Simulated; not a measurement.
# F8Na6Sb2, r2SCAN: a self-consistent calculation at fixed positions

Program: an electronic-structure code (development build), plane waves with its own PAW datasets. The cell is a known structure type with other elements put in, at an estimated volume. It was generated, and needn't be a real material.

## Input

Lengths are in Å, energies in eV and positions fractional. Keys for the starting density, mixing and convergence are left out.

```yaml
crystal:
  lattice:
    - [5.892078, 0.0, 0.0]
    - [0.0, 6.70548, 0.0]
    - [-1.829798, 0.0, 5.195989]
  atoms:
    - { symbol: F, position: [0.232, 0.342, 0.471] }
    - { symbol: F, position: [0.768, 0.342, 0.029] }
    - { symbol: F, position: [0.768, 0.658, 0.529] }
    - { symbol: F, position: [0.232, 0.658, 0.971] }
    - { symbol: Na, position: [0.5, 0.394, 0.25] }
    - { symbol: Na, position: [0.5, 0.606, 0.75] }
    - { symbol: Sb, position: [0.0, 0.136, 0.25] }
    - { symbol: Sb, position: [0.0, 0.864, 0.75] }
    - { symbol: F, position: [0.203, 0.103, 0.0] }
    - { symbol: F, position: [0.797, 0.103, 0.5] }
    - { symbol: F, position: [0.797, 0.897, 0.0] }
    - { symbol: F, position: [0.203, 0.897, 0.5] }
    - { symbol: Na, position: [0.5, 0.874, 0.25] }
    - { symbol: Na, position: [0.5, 0.126, 0.75] }
    - { symbol: Na, position: [0.0, 0.619, 0.25] }
    - { symbol: Na, position: [0.0, 0.381, 0.75] }
kpoints:
  mp_grid: { grid: [3, 3, 4], shift: [0.5, 0.5, 0.5] }
magnetization:
  spin_polarized: false
scf:
  occupations: { method: gaussian, width: 0.0431 }
  lower_state_search: "off"
hamiltonian:
  pseudopotentials: { kind: paw }
  xc: r2scan
basis:
  ecutwfc: 500
```

## Result

- Free energy: -28408.2994 eV per cell, -1775.5187 eV per atom (its zero depends on the PAW datasets)
- Energy extrapolated to zero smearing: -28408.2968 eV per cell
- Valence electrons: 140
- k-points at the start of the run: 12
- Spin: not polarised

Electrons near each atom are the smooth valence density's integral over a sphere (radii in Å: F 0.96, Na 1.40, Sb 1.40). The spheres may overlap, only waves up to 11 Å⁻¹ are summed, and the values aren't ionic charges.

| Atom | Electrons |
|---|---|
| F 1 | 6.79 |
| F 2 | 6.79 |
| F 3 | 6.79 |
| F 4 | 6.79 |
| Na 5 | 8.39 |
| Na 6 | 8.39 |
| Sb 7 | 13.50 |
| Sb 8 | 13.50 |
| F 9 | 6.80 |
| F 10 | 6.80 |
| F 11 | 6.80 |
| F 12 | 6.80 |
| Na 13 | 8.42 |
| Na 14 | 8.42 |
| Na 15 | 8.44 |
| Na 16 | 8.44 |

Long-wave Fourier components of the smooth valence density, as its integral over the cell times exp(-iG·r), in electrons:

| h k l | d, Å | Re | Im |
|---|---|---|---|
| 0 1 0 | 6.705 | 10.4 | 0.00 |
| 1 0 0 | 5.558 | 19.4 | 0.00 |
| 1 1 0 | 4.279 | 9.08 | 0.00 |
| 1 -1 0 | 4.279 | 9.08 | 0.00 |
| 0 1 1 | 4.107 | -8.72 | 0.00 |
| 0 1 -1 | 4.107 | 8.72 | 0.00 |
| 1 1 -1 | 3.817 | 13.5 | 0.00 |
| 1 -1 -1 | 3.817 | -13.5 | 0.00 |
| 0 2 0 | 3.353 | -1.46 | 0.00 |
| 1 1 1 | 2.953 | -0.53 | 0.00 |
| 1 -1 1 | 2.953 | 0.53 | 0.00 |
| 1 2 0 | 2.871 | -3.54 | 0.00 |
| 1 -2 0 | 2.871 | -3.54 | 0.00 |
| 0 2 1 | 2.817 | -0.53 | 0.00 |

This state isn't known to be the ground state.
